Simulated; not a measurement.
# N2Ag2O2C2, a composed functional: a self-consistent calculation at fixed positions

Program: an electronic-structure code (development build), plane waves with its own PAW datasets. The cell is strained, with displaced atoms. It was generated, and needn't be a real material.

## Input

Lengths are in Å, energies in eV and positions fractional. Keys for the starting density, mixing and convergence are left out.

```yaml
crystal:
  lattice:
    - [5.336921, 0.025646, -0.024834]
    - [0.029859, 6.130906, 0.007055]
    - [-0.0155, 0.003782, 3.466183]
  atoms:
    - { symbol: "N", position: [0.791348, 0.261292, 0.231366] }
    - { symbol: "N", position: [0.214083, 0.762896, 0.795998] }
    - { symbol: Ag, position: [0.005404, 0.004713, 0.011698] }
    - { symbol: Ag, position: [0.989966, 0.488007, 0.990462] }
    - { symbol: O, position: [0.39404, 0.248044, 0.452466] }
    - { symbol: O, position: [0.620893, 0.750573, 0.544981] }
    - { symbol: C, position: [0.578173, 0.245735, 0.318242] }
    - { symbol: C, position: [0.414967, 0.755188, 0.644994] }
kpoints:
  mp_grid: { grid: [4, 3, 5], shift: [0.5, 0.5, 0.5] }
magnetization:
  spin_polarized: false
scf:
  occupations: { method: fermi_dirac }
  lower_state_search: "off"
hamiltonian:
  pseudopotentials: { kind: paw }
  xc: { exchange: r2scan, correlation: pbe }
basis:
  ecutwfc: 500
```

## Result

- Free energy: -17613.4848 eV per cell, -2201.6856 eV per atom (its zero depends on the PAW datasets)
- Energy extrapolated to zero smearing: -17613.4848 eV per cell
- Valence electrons: 68
- k-points at the start of the run: 30
- Spin: not polarised

Electrons near each atom are the smooth valence density's integral over a sphere (radii in Å: N 1.02, Ag 1.40, O 0.95, C 1.06). The spheres may overlap, only waves up to 11 Å⁻¹ are summed, and the values aren't ionic charges.

| Atom | Electrons |
|---|---|
| N 1 | 5.59 |
| N 2 | 5.49 |
| Ag 3 | 18.20 |
| Ag 4 | 18.19 |
| O 5 | 6.22 |
| O 6 | 6.09 |
| C 7 | 6.20 |
| C 8 | 5.77 |

Long-wave Fourier components of the smooth valence density, as its integral over the cell times exp(-iG·r), in electrons:

| h k l | d, Å | Re | Im |
|---|---|---|---|
| 0 1 0 | 6.131 | 0.38 | -1.78 |
| 1 0 0 | 5.337 | 21.3 | 0.74 |
| 1 1 0 | 4.045 | 3.87 | -3.46 |
| 1 -1 0 | 4.006 | -4.11 | -0.75 |
| 0 0 1 | 3.466 | 17.5 | -0.69 |
| 0 2 0 | 3.065 | 5.26 | 2.19 |
| 0 1 1 | 3.020 | -12.9 | -2.33 |
| 0 1 -1 | 3.014 | 12.7 | 0.01 |
| 1 0 -1 | 2.919 | 26.7 | -0.34 |
| 1 0 1 | 2.895 | 39.2 | -0.20 |
| 1 2 0 | 2.669 | 30.9 | 1.43 |
| 2 0 0 | 2.668 | 20.4 | 0.80 |
| 1 -2 0 | 2.647 | 30.8 | -1.18 |
| 1 1 -1 | 2.639 | 2.43 | -0.68 |

This state isn't known to be the ground state.
